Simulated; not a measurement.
# F2O2Cl2Pb4C, a composed functional: a self-consistent calculation at fixed positions

Program: an electronic-structure code (development build), plane waves with its own PAW datasets. The cell is a crystal's, with a point defect. It was generated, and needn't be a real material.

## Input

Lengths are in Å, energies in eV and positions fractional. Keys for the starting density, mixing and convergence are left out.

```yaml
crystal:
  lattice:
    - [-5.844937, 0.062873, 0.084579]
    - [0.062597, -5.818367, -0.060592]
    - [-0.123501, 2.975527, 6.346905]
  atoms:
    - { symbol: F, position: [0.503551, 0.244274, 0.506526] }
    - { symbol: F, position: [0.507532, 0.743282, 0.489577] }
    - { symbol: O, position: [0.998344, 0.253938, 0.500846] }
    - { symbol: O, position: [0.005847, 0.747304, 0.495922] }
    - { symbol: Cl, position: [0.762568, 0.223592, 0.985448] }
    - { symbol: Cl, position: [0.233182, 0.74842, 0.001446] }
    - { symbol: Pb, position: [0.774747, 0.895305, 0.306849] }
    - { symbol: Pb, position: [0.215812, 0.39173, 0.303315] }
    - { symbol: Pb, position: [0.779623, 0.602362, 0.709724] }
    - { symbol: Pb, position: [0.217071, 0.10816, 0.716928] }
    - { symbol: C, position: [0.29566, 0.671289, 0.688903] }
kpoints:
  mp_grid: { grid: [3, 4, 3], shift: [0.0, 0.0, 0.5] }
magnetization:
  spin_polarized: false
scf:
  occupations: { method: cold, width: 0.1473 }
  lower_state_search: "off"
hamiltonian:
  pseudopotentials: { kind: paw }
  xc: { exchange: r2scan, correlation: pbe }
basis:
  ecutwfc: 500
```

## Result

- Free energy: -52850.2903 eV per cell, -4804.5718 eV per atom (its zero depends on the PAW datasets)
- Energy extrapolated to zero smearing: -52850.2893 eV per cell
- Valence electrons: 100
- k-points at the start of the run: 19
- Spin: not polarised

Electrons near each atom are the smooth valence density's integral over a sphere (radii in Å: F 0.96, O 0.95, Cl 1.28, Pb 1.40, C 1.06). The spheres may overlap, only waves up to 11 Å⁻¹ are summed, and the values aren't ionic charges.

| Atom | Electrons |
|---|---|
| F 1 | 6.72 |
| F 2 | 6.73 |
| O 3 | 5.69 |
| O 4 | 5.67 |
| Cl 5 | 6.20 |
| Cl 6 | 6.23 |
| Pb 7 | 11.83 |
| Pb 8 | 11.91 |
| Pb 9 | 11.81 |
| Pb 10 | 11.85 |
| C 11 | 3.29 |

Long-wave Fourier components of the smooth valence density, as its integral over the cell times exp(-iG·r), in electrons:

| h k l | d, Å | Re | Im |
|---|---|---|---|
| 0 0 1 | 6.314 | -27.2 | 4.25 |
| 1 0 0 | 5.842 | 6.79 | -2.79 |
| 0 1 -1 | 5.324 | 3.08 | 0.18 |
| 0 1 0 | 5.242 | -1.06 | 2.21 |
| 1 0 1 | 4.351 | 3.34 | -0.14 |
| 1 0 -1 | 4.228 | -1.31 | 0.61 |
| 1 -1 1 | 3.998 | 11.9 | -3.28 |
| 1 -1 0 | 3.916 | 10.9 | 3.20 |
| 1 1 0 | 3.888 | -10.9 | 1.01 |
| 1 1 -1 | 3.875 | -11.4 | -4.00 |
| 0 1 -2 | 3.443 | 0.14 | -2.86 |
| 0 1 1 | 3.377 | 0.81 | -2.12 |
| 0 0 2 | 3.157 | 0.14 | 2.35 |
| 1 -1 2 | 3.014 | -33.6 | 2.75 |

This state isn't known to be the ground state.
